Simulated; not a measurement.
# SeSb2Te2, a composed functional: a self-consistent calculation at fixed positions

Program: an electronic-structure code (development build), plane waves with its own PAW datasets. The cell is a crystal's, with a point defect. It was generated, and needn't be a real material.

## Input

Lengths are in Å, energies in eV and positions fractional. Keys for the starting density, mixing and convergence are left out.

```yaml
crystal:
  lattice:
    - [2.110672, 3.604719, 0.000724]
    - [-2.100319, 3.598741, 0.020074]
    - [-0.049557, -2.372542, 9.949952]
  atoms:
    - { symbol: Se, position: [0.397871, 0.395495, 0.186148] }
    - { symbol: Sb, position: [0.598829, 0.620049, 0.820655] }
    - { symbol: Te, position: [0.806783, 0.773791, 0.357618] }
    - { symbol: Te, position: [0.211341, 0.211838, 0.64063] }
    - { symbol: Sb, position: [0.00055, 0.001111, 0.003369] }
kpoints:
  mp_grid: { grid: [3, 3, 1], shift: [0, 0, 0] }
magnetization:
  spin_polarized: false
scf:
  occupations: { method: fermi_dirac }
hamiltonian:
  pseudopotentials: { kind: paw }
  xc: { exchange: pbesol, correlation: pbesol, exx: { coeff: 0.267 } }
basis:
  ecutwfc: 420
```

## Result

The hybrid ran on the mesh above. Its free energy and density were then corrected to a 5×5×2 mesh, by adding the change that a PBEsol run showed between the two meshes.

- Free energy: -32165.4155 eV per cell, -6433.0831 eV per atom (its zero depends on the PAW datasets)
- Valence electrons: 78
- k-points at the start of the run: 5
- Spin: not polarised

Electrons near each atom are the smooth valence density's integral over a sphere (radii in Å: Se 1.40, Sb 1.40, Te 1.40). The spheres may overlap, only waves up to 11 Å⁻¹ are summed, and the values aren't ionic charges.

| Atom | Electrons |
|---|---|
| Se 1 | 14.73 |
| Sb 2 | 12.99 |
| Te 3 | 13.89 |
| Te 4 | 13.99 |
| Sb 5 | 13.01 |

Long-wave Fourier components of the smooth valence density, as the integral over the cell of the density times exp(-iG·r), in electrons:

| h k l | d, Å | Re | Im |
|---|---|---|---|
| 0 0 1 | 9.956 | 7.14 | -1.78 |
| 0 0 2 | 4.978 | -10.2 | -1.09 |
| 1 0 0 | 3.611 | -1.31 | -1.69 |
| 0 1 0 | 3.609 | -2.54 | -0.31 |
| 1 1 -1 | 3.573 | -3.31 | 1.53 |
| 1 0 -1 | 3.541 | -5.13 | -0.31 |
| 0 1 -1 | 3.519 | -2.72 | -2.57 |
| 1 1 0 | 3.506 | -3.55 | 1.77 |
| 0 0 3 | 3.319 | 7.66 | 1.59 |
| 0 1 1 | 3.279 | 3.60 | 2.57 |
| 1 0 1 | 3.265 | 2.51 | 0.36 |
| 1 1 -2 | 3.237 | 4.02 | -1.01 |
| 1 0 -2 | 3.115 | 45.6 | -0.16 |
| 1 1 1 | 3.092 | 46.4 | -1.21 |

This state isn't known to be the ground state.
